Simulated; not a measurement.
# VH2, PBE: a self-consistent calculation at fixed positions

Program: an electronic-structure code (development build), plane waves with its own PAW datasets. The cell matches entry 1538936 of the Crystallography Open Database, at 1.027 times its volume per atom.

## Input

Lengths are in Å, energies in eV and positions fractional. Keys for the starting density, mixing and convergence are left out.

```yaml
crystal:
  lattice:
    - [0.0, 2.154847, 2.154847]
    - [2.154847, 0.0, 2.154847]
    - [2.154847, 2.154847, 0.0]
  atoms:
    - { symbol: V, position: [0.0, 0.0, 0.0] }
    - { symbol: H, position: [0.25, 0.25, 0.25] }
    - { symbol: H, position: [0.75, 0.75, 0.75] }
kpoints:
  mp_grid: { grid: [7, 7, 7], shift: [0.0, 0.0, 0.0] }
magnetization:
  spin_polarized: false
scf:
  occupations: { method: fermi_dirac }
  lower_state_search: "off"
hamiltonian:
  pseudopotentials: { kind: paw }
  xc: pbe
basis:
  ecutwfc: 420
```

## Result

- Free energy: -2944.7641 eV per cell, -981.5880 eV per atom (its zero depends on the PAW datasets)
- Energy extrapolated to zero smearing: -2944.7377 eV per cell
- Valence electrons: 15
- k-points at the start of the run: 20
- Spin: not polarised

Electrons near each atom are the smooth valence density's integral over a sphere (radii in Å: V 1.40, H 0.66). The spheres may overlap, only waves up to 11 Å⁻¹ are summed, and the values aren't ionic charges.

| Atom | Electrons |
|---|---|
| V 1 | 12.44 |
| H 2 | 0.74 |
| H 3 | 0.74 |

Long-wave Fourier components of the smooth valence density, as its integral over the cell times exp(-iG·r), in electrons:

| h k l | d, Å | Re | Im |
|---|---|---|---|
| 0 0 1 | 2.488 | 7.12 | 0.00 |
| 0 1 0 | 2.488 | 7.12 | 0.00 |
| 1 0 0 | 2.488 | 7.12 | 0.00 |
| 1 1 1 | 2.488 | 7.12 | 0.00 |
| 0 1 1 | 2.155 | 5.22 | 0.00 |
| 1 0 1 | 2.155 | 5.22 | 0.00 |
| 1 1 0 | 2.155 | 5.22 | 0.00 |
| 0 1 -1 | 1.524 | 4.42 | 0.00 |
| 1 0 -1 | 1.524 | 4.42 | 0.00 |
| 1 1 2 | 1.524 | 4.42 | 0.00 |
| 1 2 1 | 1.524 | 4.42 | 0.00 |
| 1 -1 0 | 1.524 | 4.42 | 0.00 |
| 2 1 1 | 1.524 | 4.42 | 0.00 |
| 0 1 2 | 1.299 | 2.77 | 0.00 |

This state isn't known to be the ground state.
